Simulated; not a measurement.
# Se2Lu2F2, PBEsol: a self-consistent calculation at fixed positions

Program: an electronic-structure code (development build), plane waves with its own PAW datasets. The cell is a known structure type with other elements put in, then strained and with its atoms displaced. It was generated, and needn't be a real material.

## Input

Lengths are in Å, energies in eV and positions fractional. Keys for the starting density, mixing and convergence are left out.

```yaml
crystal:
  lattice:
    - [4.096857, -0.022795, 0.015755]
    - [-2.06817, 3.613975, -0.039838]
    - [-2.022466, 1.136029, 8.554146]
  atoms:
    - { symbol: Se, position: [0.423593, 0.640348, 0.181679] }
    - { symbol: Se, position: [0.557564, 0.373192, 0.822997] }
    - { symbol: Lu, position: [0.44376, 0.488263, 0.495806] }
    - { symbol: F, position: [0.157798, 0.82176, 0.493442] }
    - { symbol: F, position: [0.84328, 0.156294, 0.494482] }
    - { symbol: Lu, position: [0.998179, 0.993879, 0.991709] }
kpoints:
  mp_grid: { grid: [5, 5, 2], shift: [0.5, 0.0, 0.5] }
magnetization:
  spin_polarized: false
scf:
  occupations: { method: gaussian, width: 0.0211 }
  lower_state_search: "off"
hamiltonian:
  pseudopotentials: { kind: paw }
  xc: pbesol
basis:
  ecutwfc: 420
```

## Result

- Free energy: -41682.7572 eV per cell, -6947.1262 eV per atom (its zero depends on the PAW datasets)
- Energy extrapolated to zero smearing: -41682.7572 eV per cell
- Valence electrons: 96
- k-points at the start of the run: 25
- Spin: not polarised

Electrons near each atom are the smooth valence density's integral over a sphere (radii in Å: Se 1.40, Lu 1.40, F 0.96). The spheres may overlap, only waves up to 11 Å⁻¹ are summed, and the values aren't ionic charges.

| Atom | Electrons |
|---|---|
| Se 1 | 15.13 |
| Se 2 | 15.19 |
| Lu 3 | 22.82 |
| F 4 | 6.71 |
| F 5 | 6.72 |
| Lu 6 | 22.81 |

Long-wave Fourier components of the smooth valence density, as its integral over the cell times exp(-iG·r), in electrons:

| h k l | d, Å | Re | Im |
|---|---|---|---|
| 0 0 1 | 8.572 | -0.57 | -0.14 |
| 0 0 2 | 4.286 | 36.0 | 4.59 |
| 0 1 0 | 3.576 | -10.2 | 0.44 |
| 1 -1 -1 | 3.536 | -11.5 | -8.81 |
| 1 0 0 | 3.510 | -14.2 | -7.57 |
| 1 -1 0 | 3.461 | 38.1 | 5.72 |
| 0 1 1 | 3.453 | 40.1 | 2.35 |
| 1 0 -1 | 3.419 | 28.7 | 5.39 |
| 0 1 -1 | 3.166 | 7.96 | 1.02 |
| 1 -1 -2 | 3.106 | 8.67 | -0.33 |
| 1 0 1 | 3.101 | 10.5 | 6.62 |
| 1 -1 1 | 2.958 | 27.1 | -3.01 |
| 0 1 2 | 2.926 | 26.6 | -0.50 |
| 1 0 -2 | 2.921 | 25.6 | -5.33 |

This state isn't known to be the ground state.
